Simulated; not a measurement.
# Y2Ag2O4Cu, r2SCAN: a self-consistent calculation at fixed positions

Program: an electronic-structure code (development build), plane waves with its own PAW datasets. The cell is a crystal's, with a point defect. It was generated, and needn't be a real material.

## Input

Lengths are in Å, energies in eV and positions fractional. Keys for the starting density, mixing and convergence are left out.

```yaml
crystal:
  lattice:
    - [3.678219, -0.016461, 0.003778]
    - [-1.853365, 3.173397, -0.008041]
    - [0.013363, -0.025128, 12.92333]
  atoms:
    - { symbol: "Y", position: [0.060989, 0.011996, 0.998192] }
    - { symbol: "Y", position: [0.048691, 0.017226, 0.506053] }
    - { symbol: Ag, position: [0.310574, 0.662817, 0.253551] }
    - { symbol: Ag, position: [0.623518, 0.320909, 0.764262] }
    - { symbol: O, position: [0.378009, 0.702501, 0.087985] }
    - { symbol: O, position: [0.671859, 0.293755, 0.600694] }
    - { symbol: O, position: [0.323108, 0.685069, 0.418102] }
    - { symbol: O, position: [0.65385, 0.339716, 0.921013] }
    - { symbol: Cu, position: [0.387891, 0.692092, 0.64084] }
kpoints:
  mp_grid: { grid: [6, 6, 2], shift: [0.5, 0.5, 0.5] }
magnetization:
  spin_polarized: false
scf:
  occupations: { method: gaussian, width: 0.2859 }
  lower_state_search: "off"
hamiltonian:
  pseudopotentials: { kind: paw }
  xc: r2scan
basis:
  ecutwfc: 500
```

## Result

- Free energy: -31838.4292 eV per cell, -3537.6032 eV per atom (its zero depends on the PAW datasets)
- Energy extrapolated to zero smearing: -31838.3914 eV per cell
- Valence electrons: 103
- k-points at the start of the run: 36
- Spin: not polarised

Electrons near each atom are the smooth valence density's integral over a sphere (radii in Å: Y 1.40, Ag 1.40, O 0.95, Cu 1.40). The spheres may overlap, only waves up to 11 Å⁻¹ are summed, and the values aren't ionic charges.

| Atom | Electrons |
|---|---|
| Y 1 | 8.86 |
| Y 2 | 8.90 |
| Ag 3 | 17.96 |
| Ag 4 | 18.24 |
| O 5 | 5.64 |
| O 6 | 5.71 |
| O 7 | 5.66 |
| O 8 | 5.74 |
| Cu 9 | 18.81 |

Long-wave Fourier components of the smooth valence density, as its integral over the cell times exp(-iG·r), in electrons:

| h k l | d, Å | Re | Im |
|---|---|---|---|
| 0 0 1 | 12.923 | -10.2 | 15.2 |
| 0 0 2 | 6.462 | -9.43 | -15.0 |
| 0 0 3 | 4.308 | 13.1 | 8.87 |
| 0 0 4 | 3.231 | 12.5 | 1.40 |
| 1 -1 0 | 3.193 | -16.8 | 9.69 |
| 1 0 0 | 3.168 | -25.6 | -15.9 |
| 0 1 0 | 3.165 | -13.8 | 12.7 |
| 1 -1 1 | 3.102 | 24.2 | -11.7 |
| 1 -1 -1 | 3.097 | -14.9 | -11.3 |
| 0 1 -1 | 3.077 | -18.5 | -6.79 |
| 1 0 -1 | 3.077 | 25.9 | 20.3 |
| 1 0 1 | 3.077 | -16.7 | -4.81 |
| 0 1 1 | 3.071 | 22.9 | -12.6 |
| 1 -1 2 | 2.867 | 33.4 | 1.04 |

This state isn't known to be the ground state.
